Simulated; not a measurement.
# Ca4Pb4Zn2, HSE06: a self-consistent calculation at fixed positions

Program: an electronic-structure code (development build), plane waves with its own PAW datasets. The cell is a known structure type with other elements put in, at an estimated volume. It was generated, and needn't be a real material.

## Input

Lengths are in Å, energies in eV and positions fractional. Keys for the starting density, mixing and convergence are left out.

```yaml
crystal:
  lattice:
    - [0.0, 0.0, 6.760035]
    - [6.830125, -3.471086, 3.380018]
    - [6.830125, 3.471086, -3.380018]
  atoms:
    - { symbol: Ca, position: [0.29327, 0.07086, 0.6574] }
    - { symbol: Ca, position: [0.70673, 0.92914, 0.3426] }
    - { symbol: Ca, position: [0.20673, 0.6574, 0.07086] }
    - { symbol: Ca, position: [0.79327, 0.3426, 0.92914] }
    - { symbol: Pb, position: [0.28871, 0.82502, 0.40244] }
    - { symbol: Pb, position: [0.71129, 0.17498, 0.59756] }
    - { symbol: Pb, position: [0.21129, 0.40244, 0.82502] }
    - { symbol: Pb, position: [0.78871, 0.59756, 0.17498] }
    - { symbol: Zn, position: [0.25, 0.5, 0.5] }
    - { symbol: Zn, position: [0.75, 0.5, 0.5] }
kpoints:
  mp_grid: { grid: [2, 2, 2], shift: [0, 0, 0] }
magnetization:
  spin_polarized: false
scf:
  occupations: { method: fermi_dirac, width: 0.1 }
hamiltonian:
  pseudopotentials: { kind: paw }
  xc: hse06
basis:
  ecutwfc: 420
```

## Result

The hybrid ran on the mesh above. Its free energy and density were then corrected to a 4×3×3 mesh, by adding the change that a PBE run showed between the two meshes.

- Free energy: -61551.8227 eV per cell, -6155.1823 eV per atom (its zero depends on the PAW datasets)
- Valence electrons: 120
- k-points at the start of the run: 5
- Spin: not polarised

Electrons near each atom are the smooth valence density's integral over a sphere (radii in Å: Ca 1.40, Pb 1.40, Zn 1.40). The spheres may overlap, only waves up to 11 Å⁻¹ are summed, and the values aren't ionic charges.

| Atom | Electrons |
|---|---|
| Ca 1 | 8.31 |
| Ca 2 | 8.31 |
| Ca 3 | 8.31 |
| Ca 4 | 8.31 |
| Pb 5 | 12.14 |
| Pb 6 | 12.14 |
| Pb 7 | 12.14 |
| Pb 8 | 12.14 |
| Zn 9 | 11.32 |
| Zn 10 | 11.32 |

Long-wave Fourier components of the smooth valence density, as its integral over the cell times exp(-iG·r), in electrons:

| h k l | d, Å | Re | Im |
|---|---|---|---|
| 0 1 1 | 6.830 | 24.4 | 0.00 |
| 0 0 1 | 6.189 | -24.6 | 0.00 |
| 0 1 0 | 6.189 | -24.6 | 0.00 |
| 1 -1 -1 | 3.951 | 11.1 | 0.00 |
| 1 0 -2 | 3.951 | -11.1 | 0.00 |
| 1 1 1 | 3.951 | -11.1 | 0.00 |
| 1 2 0 | 3.951 | 11.1 | 0.00 |
| 0 1 2 | 3.808 | -19.8 | 0.00 |
| 0 2 1 | 3.808 | -19.8 | 0.00 |
| 0 1 -1 | 3.471 | -33.4 | 0.00 |
| 0 2 2 | 3.415 | -37.9 | 0.00 |
| 2 1 -1 | 3.380 | 39.9 | 0.00 |
| 0 0 2 | 3.094 | 15.8 | 0.00 |
| 0 2 0 | 3.094 | 15.8 | 0.00 |

This state isn't known to be the ground state.
